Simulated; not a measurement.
# Ge2Zn2Sr, PBE with spin-orbit coupling: a self-consistent calculation at fixed positions

Program: an electronic-structure code (development build), plane waves with its own PAW datasets. The cell is a known structure type with other elements put in, then strained and with its atoms displaced. It was generated, and needn't be a real material.

## Input

Lengths are in Å, energies in eV and positions fractional. Keys for the starting density, mixing and convergence are left out.

```yaml
crystal:
  lattice:
    - [0.028277, 4.451093, 0.050986]
    - [4.292977, 0.028277, 0.053029]
    - [2.097186, 2.178688, -4.984045]
  atoms:
    - { symbol: Ge, position: [0.350434, 0.439685, 0.155674] }
    - { symbol: Ge, position: [0.647649, 0.604196, 0.780391] }
    - { symbol: Zn, position: [0.765308, 0.272609, 0.510687] }
    - { symbol: Zn, position: [0.292997, 0.734131, 0.503929] }
    - { symbol: Sr, position: [0.083317, 0.075711, 0.918513] }
kpoints:
  mp_grid: { grid: [5, 5, 4], shift: [0.0, 0.0, 0.0] }
magnetization:
  noncollinear: true
  spin_orbit: true
scf:
  occupations: { method: fermi_dirac, width: 0.0267 }
hamiltonian:
  pseudopotentials: { kind: paw_fr }
  xc: pbe
basis:
  ecutwfc: 420
```

## Result

- Free energy: -18771.9620 eV per cell, -3754.3924 eV per atom (its zero depends on the PAW datasets)
- Energy extrapolated to zero smearing: -18771.9613 eV per cell
- Valence electrons: 62
- k-points at the start of the run: 51
- Spin: spinor wavefunctions, with every site's spin moment under 0.01 μB

Electrons near each atom are the smooth valence density's integral over a sphere (radii in Å: Ge 1.40, Zn 1.40, Sr 1.40). The spheres may overlap, only waves up to 11 Å⁻¹ are summed, and the values aren't ionic charges.

| Atom | Electrons |
|---|---|
| Ge 1 | 13.53 |
| Ge 2 | 13.68 |
| Zn 3 | 11.36 |
| Zn 4 | 11.29 |
| Sr 5 | 8.22 |

Long-wave Fourier components of the smooth valence density, as its integral over the cell times exp(-iG·r), in electrons:

| h k l | d, Å | Re | Im |
|---|---|---|---|
| 0 0 1 | 5.034 | -5.39 | 6.34 |
| 1 0 0 | 4.106 | -9.63 | -2.98 |
| 1 0 1 | 4.035 | -13.8 | -4.82 |
| 0 1 0 | 3.984 | -16.1 | -0.13 |
| 0 1 1 | 3.913 | -8.70 | -1.05 |
| 1 1 1 | 3.109 | 6.56 | 3.31 |
| 1 -1 0 | 3.070 | 5.96 | 5.04 |
| 1 0 -1 | 2.710 | 13.1 | -5.57 |
| 1 1 0 | 2.686 | 19.8 | -6.83 |
| 0 1 -1 | 2.676 | 5.89 | -4.02 |
| 1 0 2 | 2.650 | 0.34 | 1.01 |
| 1 -1 1 | 2.623 | 30.5 | 2.93 |
| 1 -1 -1 | 2.619 | 17.8 | -3.76 |
| 0 1 2 | 2.612 | 5.37 | 3.54 |

This state isn't known to be the ground state.
